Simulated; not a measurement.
# YS, a composed functional: a self-consistent calculation at fixed positions

Program: an electronic-structure code (development build), plane waves with its own PAW datasets. The cell is a known structure type with other elements put in, at an estimated volume. It was generated, and needn't be a real material.

## Input

Lengths are in Å, energies in eV and positions fractional. Keys for the starting density, mixing and convergence are left out.

```yaml
crystal:
  lattice:
    - [0.0, 2.774861, 2.774861]
    - [2.774861, 0.0, 2.774861]
    - [2.774861, 2.774861, 0.0]
  atoms:
    - { symbol: "Y", position: [0.0, 0.0, 0.0] }
    - { symbol: S, position: [0.5, 0.5, 0.5] }
kpoints:
  mp_grid: { grid: [6, 6, 6], shift: [0.0, 0.0, 0.0] }
magnetization:
  spin_polarized: false
scf:
  occupations: { method: cold, width: 0.0573 }
  lower_state_search: "off"
hamiltonian:
  pseudopotentials: { kind: paw }
  xc:
    exchange: { pbe: { weight: 1.0, kappa: 1.109, mu: 0.2038 } }
    correlation: lyp
basis:
  ecutwfc: 420
```

## Result

- Free energy: -4746.8249 eV per cell, -2373.4125 eV per atom (its zero depends on the PAW datasets)
- Energy extrapolated to zero smearing: -4746.8248 eV per cell
- Valence electrons: 17
- k-points at the start of the run: 16
- Spin: not polarised

Electrons near each atom are the smooth valence density's integral over a sphere (radii in Å: Y 1.40, S 1.32). The spheres may overlap, only waves up to 11 Å⁻¹ are summed, and the values aren't ionic charges.

| Atom | Electrons |
|---|---|
| Y 1 | 8.96 |
| S 2 | 5.54 |

Long-wave Fourier components of the smooth valence density, as its integral over the cell times exp(-iG·r), in electrons:

| h k l | d, Å | Re | Im |
|---|---|---|---|
| 0 0 1 | 3.204 | 2.67 | 0.00 |
| 0 1 0 | 3.204 | 2.67 | 0.00 |
| 1 0 0 | 3.204 | 2.67 | 0.00 |
| 1 1 1 | 3.204 | 2.67 | 0.00 |
| 0 1 1 | 2.775 | 7.11 | 0.00 |
| 1 0 1 | 2.775 | 7.11 | 0.00 |
| 1 1 0 | 2.775 | 7.11 | 0.00 |
| 0 1 -1 | 1.962 | 3.46 | 0.00 |
| 1 0 -1 | 1.962 | 3.46 | 0.00 |
| 1 1 2 | 1.962 | 3.46 | 0.00 |
| 1 2 1 | 1.962 | 3.46 | 0.00 |
| 1 -1 0 | 1.962 | 3.46 | 0.00 |
| 2 1 1 | 1.962 | 3.46 | 0.00 |
| 0 1 2 | 1.673 | 1.65 | 0.00 |

This state isn't known to be the ground state.
